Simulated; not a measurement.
# ZnCl, Hartree-Fock: a self-consistent calculation at fixed positions

Program: an electronic-structure code (development build), plane waves with its own PAW datasets. The cell is a known structure type with other elements put in, at an estimated volume. It was generated, and needn't be a real material.

## Input

Lengths are in Å, energies in eV and positions fractional. Keys for the starting density, mixing and convergence are left out.

```yaml
crystal:
  lattice:
    - [3.487944, 0.0, 0.0]
    - [0.0, 3.487944, 0.0]
    - [0.0, 0.0, 3.487944]
  atoms:
    - { symbol: Zn, position: [0.5, 0.5, 0.5] }
    - { symbol: Cl, position: [0.0, 0.0, 0.0] }
kpoints:
  mp_grid: { grid: [3, 3, 3], shift: [0, 0, 0] }
magnetization:
  spin_polarized: false
scf:
  occupations: { method: cold, width: 0.1841 }
hamiltonian:
  pseudopotentials: { kind: paw }
  xc: hf
basis:
  ecutwfc: 420
```

## Result

The hybrid ran on the mesh above. Its free energy and density were then corrected to a 5×5×5 mesh, by adding the change that a PBE run showed between the two meshes.

- Free energy: -4344.8554 eV per cell, -2172.4277 eV per atom (its zero depends on the PAW datasets)
- Valence electrons: 19
- k-points at the start of the run: 4
- Spin: not polarised

Electrons near each atom are the smooth valence density's integral over a sphere (radii in Å: Zn 1.40, Cl 1.28). The spheres may overlap, only waves up to 11 Å⁻¹ are summed, and the values aren't ionic charges.

| Atom | Electrons |
|---|---|
| Zn 1 | 10.63 |
| Cl 2 | 6.24 |

Long-wave Fourier components of the smooth valence density, as its integral over the cell times exp(-iG·r), in electrons:

| h k l | d, Å | Re | Im |
|---|---|---|---|
| 0 0 1 | 3.488 | -4.76 | 0.00 |
| 0 1 0 | 3.488 | -4.76 | 0.00 |
| 1 0 0 | 3.488 | -4.76 | 0.00 |
| 0 1 1 | 2.466 | 10.1 | 0.00 |
| 0 1 -1 | 2.466 | 10.1 | 0.00 |
| 1 0 1 | 2.466 | 10.1 | 0.00 |
| 1 0 -1 | 2.466 | 10.1 | 0.00 |
| 1 1 0 | 2.466 | 10.1 | 0.00 |
| 1 -1 0 | 2.466 | 10.1 | 0.00 |
| 1 1 1 | 2.014 | -5.27 | 0.00 |
| 1 1 -1 | 2.014 | -5.27 | 0.00 |
| 1 -1 1 | 2.014 | -5.27 | 0.00 |
| 1 -1 -1 | 2.014 | -5.27 | 0.00 |
| 0 0 2 | 1.744 | 6.56 | 0.00 |

A later search on this cell and these settings reached a lower state, so the state above isn't the ground state.
